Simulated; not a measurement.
# SF4Ti, r2SCAN: a self-consistent calculation at fixed positions

Program: an electronic-structure code (development build), plane waves with its own PAW datasets. The cell is a known structure type with other elements put in, at an estimated volume. It was generated, and needn't be a real material.

## Input

Lengths are in Å, energies in eV and positions fractional. Keys for the starting density, mixing and convergence are left out.

```yaml
crystal:
  lattice:
    - [0.0, 3.76090973, 3.76090973]
    - [3.76090973, 0.0, 3.76090973]
    - [3.76090973, 3.76090973, 0.0]
  atoms:
    - { symbol: S, position: [0.0, 0.0, 0.0] }
    - { symbol: F, position: [0.88, 0.88, 0.88] }
    - { symbol: F, position: [0.88, 0.88, 0.36] }
    - { symbol: F, position: [0.36, 0.88, 0.88] }
    - { symbol: F, position: [0.88, 0.36, 0.88] }
    - { symbol: Ti, position: [0.75, 0.75, 0.75] }
kpoints:
  mp_grid: { grid: [4, 4, 4], shift: [0.0, 0.0, 0.0] }
magnetization:
  spin_polarized: false
scf:
  occupations: { method: fermi_dirac, width: 0.0133 }
  lower_state_search: "off"
hamiltonian:
  pseudopotentials: { kind: paw }
  xc: r2scan
basis:
  ecutwfc: 500
```

## Result

- Free energy: -6630.3857 eV per cell, -1105.0643 eV per atom (its zero depends on the PAW datasets)
- Energy extrapolated to zero smearing: -6630.3788 eV per cell
- Valence electrons: 46
- k-points at the start of the run: 8
- Spin: not polarised

Electrons near each atom are the smooth valence density's integral over a sphere (radii in Å: S 1.32, F 0.96, Ti 1.40). The spheres may overlap, only waves up to 11 Å⁻¹ are summed, and the values aren't ionic charges.

| Atom | Electrons |
|---|---|
| S 1 | 9.13 |
| F 2 | 7.07 |
| F 3 | 7.07 |
| F 4 | 7.07 |
| F 5 | 7.07 |
| Ti 6 | 14.13 |

Long-wave Fourier components of the smooth valence density, as its integral over the cell times exp(-iG·r), in electrons:

| h k l | d, Å | Re | Im |
|---|---|---|---|
| 0 1 0 | 4.343 | 13.3 | 17.0 |
| 1 0 0 | 4.343 | 13.3 | 17.0 |
| 1 1 1 | 4.343 | 13.3 | -17.0 |
| 0 0 1 | 4.343 | 13.3 | 17.0 |
| 1 1 0 | 3.761 | -3.72 | 0.00 |
| 0 1 1 | 3.761 | -3.72 | 0.00 |
| 1 0 1 | 3.761 | -3.72 | 0.00 |
| 1 -1 0 | 2.659 | 8.86 | 0.00 |
| 1 2 1 | 2.659 | 8.86 | 0.00 |
| 2 1 1 | 2.659 | 8.86 | 0.00 |
| 0 1 -1 | 2.659 | 8.86 | 0.00 |
| 1 0 -1 | 2.659 | 8.86 | 0.00 |
| 1 1 2 | 2.659 | 8.86 | 0.00 |
| 0 2 1 | 2.268 | -4.82 | 0.64 |

This state isn't known to be the ground state.
